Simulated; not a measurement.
# Si2O6Na4, PBE: a self-consistent calculation at fixed positions

Program: an electronic-structure code (development build), plane waves with its own PAW datasets. The cell matches entry 2310858 of the Crystallography Open Database, at 1.043 times its volume per atom.

## Input

Lengths are in Å, energies in eV and positions fractional. Keys for the starting density, mixing and convergence are left out.

```yaml
crystal:
  lattice:
    - [0.0, 6.105342, 0.0]
    - [5.28893, -3.052671, 0.0]
    - [0.0, 0.0, -4.878189]
  atoms:
    - { symbol: Si, position: [0.166, 0.0, 0.437] }
    - { symbol: Si, position: [0.834, 0.0, 0.937] }
    - { symbol: O, position: [0.416, 0.26, 0.5] }
    - { symbol: O, position: [0.584, 0.74, 0.0] }
    - { symbol: O, position: [0.156, 0.74, 0.5] }
    - { symbol: O, position: [0.844, 0.26, 0.0] }
    - { symbol: Na, position: [0.505, 0.332, 0.0] }
    - { symbol: Na, position: [0.495, 0.668, 0.5] }
    - { symbol: Na, position: [0.173, 0.668, 0.0] }
    - { symbol: Na, position: [0.827, 0.332, 0.5] }
    - { symbol: O, position: [0.077, 0.0, 0.105] }
    - { symbol: O, position: [0.923, 0.0, 0.605] }
kpoints:
  mp_grid: { grid: [4, 4, 4], shift: [0.0, 0.0, 0.5] }
magnetization:
  spin_polarized: false
scf:
  occupations: { method: fermi_dirac }
  lower_state_search: "off"
hamiltonian:
  pseudopotentials: { kind: paw }
  xc: pbe
basis:
  ecutwfc: 420
```

## Result

- Free energy: -10634.9694 eV per cell, -886.2474 eV per atom (its zero depends on the PAW datasets)
- Energy extrapolated to zero smearing: -10634.9694 eV per cell
- Valence electrons: 80
- k-points at the start of the run: 14
- Spin: not polarised

Electrons near each atom are the smooth valence density's integral over a sphere (radii in Å: Si 1.40, O 0.95, Na 1.40). The spheres may overlap, only waves up to 11 Å⁻¹ are summed, and the values aren't ionic charges.

| Atom | Electrons |
|---|---|
| Si 1 | 7.08 |
| Si 2 | 7.08 |
| O 3 | 5.83 |
| O 4 | 5.83 |
| O 5 | 5.83 |
| O 6 | 5.83 |
| Na 7 | 8.40 |
| Na 8 | 8.40 |
| Na 9 | 8.40 |
| Na 10 | 8.40 |
| O 11 | 5.91 |
| O 12 | 5.91 |

Long-wave Fourier components of the smooth valence density, as its integral over the cell times exp(-iG·r), in electrons:

| h k l | d, Å | Re | Im |
|---|---|---|---|
| 0 1 0 | 5.289 | -0.99 | 0.00 |
| 1 0 0 | 5.288 | 0.39 | 0.00 |
| 1 -1 0 | 5.288 | 0.39 | 0.00 |
| 1 0 1 | 3.586 | -3.77 | -0.05 |
| 1 0 -1 | 3.586 | 3.77 | -0.05 |
| 1 -1 1 | 3.586 | -3.77 | -0.05 |
| 1 -1 -1 | 3.586 | 3.77 | -0.05 |
| 1 1 0 | 3.053 | 26.6 | 0.00 |
| 1 -2 0 | 3.053 | 26.6 | 0.00 |
| 2 -1 0 | 3.053 | -24.4 | 0.00 |
| 0 2 0 | 2.644 | -20.4 | 0.00 |
| 2 0 0 | 2.644 | 10.6 | 0.00 |
| 2 -2 0 | 2.644 | 10.6 | 0.00 |
| 1 1 1 | 2.588 | -2.64 | 6.73 |

This state isn't known to be the ground state.
